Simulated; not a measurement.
# Br6PdCs2, r2SCAN: a self-consistent calculation at fixed positions

Program: an electronic-structure code (development build), plane waves with its own PAW datasets. The cell is a known structure type with other elements put in, at an estimated volume. It was generated, and needn't be a real material.

## Input

Lengths are in Å, energies in eV and positions fractional. Keys for the starting density, mixing and convergence are left out.

```yaml
crystal:
  lattice:
    - [0.0, 5.212597, 5.212597]
    - [5.212597, 0.0, 5.212597]
    - [5.212597, 5.212597, 0.0]
  atoms:
    - { symbol: Br, position: [0.762, 0.238, 0.238] }
    - { symbol: Br, position: [0.238, 0.762, 0.238] }
    - { symbol: Br, position: [0.238, 0.762, 0.762] }
    - { symbol: Br, position: [0.762, 0.238, 0.762] }
    - { symbol: Br, position: [0.238, 0.238, 0.762] }
    - { symbol: Br, position: [0.762, 0.762, 0.238] }
    - { symbol: Pd, position: [0.0, 0.0, 0.0] }
    - { symbol: Cs, position: [0.25, 0.25, 0.25] }
    - { symbol: Cs, position: [0.75, 0.75, 0.75] }
kpoints:
  mp_grid: { grid: [3, 3, 3], shift: [0.0, 0.0, 0.0] }
magnetization:
  spin_polarized: false
scf:
  occupations: { method: fermi_dirac }
  lower_state_search: "off"
hamiltonian:
  pseudopotentials: { kind: paw }
  xc: r2scan
basis:
  ecutwfc: 500
```

## Result

- Free energy: -35125.3233 eV per cell, -3902.8137 eV per atom (its zero depends on the PAW datasets)
- Energy extrapolated to zero smearing: -35125.3201 eV per cell
- Valence electrons: 78
- k-points at the start of the run: 4
- Spin: not polarised

Electrons near each atom are the smooth valence density's integral over a sphere (radii in Å: Br 1.40, Pd 1.40, Cs 1.40). The spheres may overlap, only waves up to 11 Å⁻¹ are summed, and the values aren't ionic charges.

| Atom | Electrons |
|---|---|
| Br 1 | 6.08 |
| Br 2 | 6.08 |
| Br 3 | 6.08 |
| Br 4 | 6.08 |
| Br 5 | 6.08 |
| Br 6 | 6.08 |
| Pd 7 | 17.33 |
| Cs 8 | 6.70 |
| Cs 9 | 6.70 |

Long-wave Fourier components of the smooth valence density, as its integral over the cell times exp(-iG·r), in electrons:

| h k l | d, Å | Re | Im |
|---|---|---|---|
| 0 0 1 | 6.019 | 18.4 | 0.00 |
| 0 1 0 | 6.019 | 18.4 | 0.00 |
| 1 0 0 | 6.019 | 18.4 | 0.00 |
| 1 1 1 | 6.019 | 18.4 | 0.00 |
| 0 1 1 | 5.213 | 13.7 | 0.00 |
| 1 0 1 | 5.213 | 13.7 | 0.00 |
| 1 1 0 | 5.213 | 13.7 | 0.00 |
| 0 1 -1 | 3.686 | 13.8 | 0.00 |
| 1 0 -1 | 3.686 | 13.8 | 0.00 |
| 1 1 2 | 3.686 | 13.8 | 0.00 |
| 1 2 1 | 3.686 | 13.8 | 0.00 |
| 1 -1 0 | 3.686 | 13.8 | 0.00 |
| 2 1 1 | 3.686 | 13.8 | 0.00 |
| 0 1 2 | 3.143 | 11.5 | 0.00 |

This state isn't known to be the ground state.
